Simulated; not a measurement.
# LuCu, a composed functional: a self-consistent calculation at fixed positions

Program: an electronic-structure code (development build), plane waves with its own PAW datasets. The cell is a known structure type with other elements put in, at an estimated volume. It was generated, and needn't be a real material.

## Input

Lengths are in Å, energies in eV and positions fractional. Keys for the starting density, mixing and convergence are left out.

```yaml
crystal:
  lattice:
    - [3.450426, 0.0, 0.0]
    - [0.0, 3.450426, 0.0]
    - [0.0, 0.0, 3.450426]
  atoms:
    - { symbol: Lu, position: [0.0, 0.0, 0.0] }
    - { symbol: Cu, position: [0.5, 0.5, 0.5] }
kpoints:
  mp_grid: { grid: [5, 5, 5], shift: [0.0, 0.0, 0.0] }
magnetization:
  spin_polarized: false
scf:
  occupations: { method: fermi_dirac, width: 0.079 }
  lower_state_search: "off"
hamiltonian:
  pseudopotentials: { kind: paw }
  xc: { exchange: r2scan, correlation: pbesol }
basis:
  ecutwfc: 500
```

## Result

- Free energy: -21391.7898 eV per cell, -10695.8949 eV per atom (its zero depends on the PAW datasets)
- Energy extrapolated to zero smearing: -21391.7807 eV per cell
- Valence electrons: 44
- k-points at the start of the run: 10
- Spin: not polarised

Electrons near each atom are the smooth valence density's integral over a sphere (radii in Å: Lu 1.40, Cu 1.40). The spheres may overlap, only waves up to 11 Å⁻¹ are summed, and the values aren't ionic charges.

| Atom | Electrons |
|---|---|
| Lu 1 | 22.78 |
| Cu 2 | 18.49 |

Long-wave Fourier components of the smooth valence density, as its integral over the cell times exp(-iG·r), in electrons:

| h k l | d, Å | Re | Im |
|---|---|---|---|
| 0 0 1 | 3.450 | 2.96 | 0.00 |
| 0 1 0 | 3.450 | 2.96 | 0.00 |
| 1 0 0 | 3.450 | 2.96 | 0.00 |
| 0 1 1 | 2.440 | 28.0 | 0.00 |
| 0 1 -1 | 2.440 | 28.0 | 0.00 |
| 1 0 1 | 2.440 | 28.0 | 0.00 |
| 1 0 -1 | 2.440 | 28.0 | 0.00 |
| 1 1 0 | 2.440 | 28.0 | 0.00 |
| 1 -1 0 | 2.440 | 28.0 | 0.00 |
| 1 1 1 | 1.992 | 1.35 | 0.00 |
| 1 1 -1 | 1.992 | 1.35 | 0.00 |
| 1 -1 1 | 1.992 | 1.35 | 0.00 |
| 1 -1 -1 | 1.992 | 1.35 | 0.00 |
| 0 0 2 | 1.725 | 20.6 | 0.00 |

This state isn't known to be the ground state.
